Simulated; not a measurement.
# Pr4Cd2Sb4, r2SCAN: a self-consistent calculation at fixed positions

Program: an electronic-structure code (development build), plane waves with its own PAW datasets. The cell is disordered. It was generated, and needn't be a real material.

## Input

Lengths are in Å, energies in eV and positions fractional. Keys for the starting density, mixing and convergence are left out.

```yaml
crystal:
  lattice:
    - [6.946668, -0.356995, -1.006237]
    - [-0.884947, 7.153101, -0.151125]
    - [1.010835, -0.217109, 6.872867]
  atoms:
    - { symbol: Pr, position: [0.621531, 0.65452, 0.936501] }
    - { symbol: Pr, position: [0.038258, 0.424623, 0.838072] }
    - { symbol: Pr, position: [0.992891, 0.029056, 0.161727] }
    - { symbol: Pr, position: [0.703876, 0.033655, 0.60675] }
    - { symbol: Cd, position: [0.420199, 0.347913, 0.591131] }
    - { symbol: Cd, position: [0.372489, 0.841938, 0.281273] }
    - { symbol: Sb, position: [0.92259, 0.676526, 0.4775] }
    - { symbol: Sb, position: [0.258599, 0.840528, 0.716597] }
    - { symbol: Sb, position: [0.303461, 0.427474, 0.218165] }
    - { symbol: Sb, position: [0.696402, 0.350514, 0.265335] }
kpoints:
  mp_grid: { grid: [3, 3, 3], shift: [0.5, 0.0, 0.0] }
magnetization:
  spin_polarized: false
scf:
  occupations: { method: fermi_dirac }
  lower_state_search: standard
hamiltonian:
  pseudopotentials: { kind: paw }
  xc: r2scan
basis:
  ecutwfc: 500
```

## Result

- Free energy: -70323.6589 eV per cell, -7032.3659 eV per atom (its zero depends on the PAW datasets)
- Energy extrapolated to zero smearing: -70322.9241 eV per cell
- Valence electrons: 152
- k-points at the start of the run: 14
- Spin: not polarised

Electrons near each atom are the smooth valence density's integral over a sphere (radii in Å: Pr 1.40, Cd 1.40, Sb 1.40). The spheres may overlap, only waves up to 11 Å⁻¹ are summed, and the values aren't ionic charges.

| Atom | Electrons |
|---|---|
| Pr 1 | 10.38 |
| Pr 2 | 10.38 |
| Pr 3 | 10.35 |
| Pr 4 | 10.38 |
| Cd 5 | 18.76 |
| Cd 6 | 18.72 |
| Sb 7 | 13.11 |
| Sb 8 | 13.07 |
| Sb 9 | 13.18 |
| Sb 10 | 13.10 |

Long-wave Fourier components of the smooth valence density, as its integral over the cell times exp(-iG·r), in electrons:

| h k l | d, Å | Re | Im |
|---|---|---|---|
| 0 1 0 | 7.088 | -13.8 | 6.76 |
| 0 0 1 | 6.933 | -20.8 | -12.4 |
| 1 0 0 | 6.927 | -16.4 | -13.5 |
| 1 -1 0 | 5.434 | -3.37 | -5.57 |
| 0 1 -1 | 5.139 | -0.91 | 1.92 |
| 1 0 -1 | 4.920 | 9.78 | -3.99 |
| 1 0 1 | 4.881 | 8.92 | 5.66 |
| 0 1 1 | 4.792 | -3.49 | 0.62 |
| 1 1 0 | 4.583 | 13.3 | 5.56 |
| 1 -1 1 | 4.379 | 7.61 | 21.0 |
| 1 -1 -1 | 4.182 | 4.67 | 18.5 |
| 1 1 -1 | 3.915 | 13.2 | -11.8 |
| 1 1 1 | 3.737 | -7.25 | -40.2 |
| 0 2 0 | 3.544 | -3.91 | 40.3 |

This state isn't known to be the ground state.
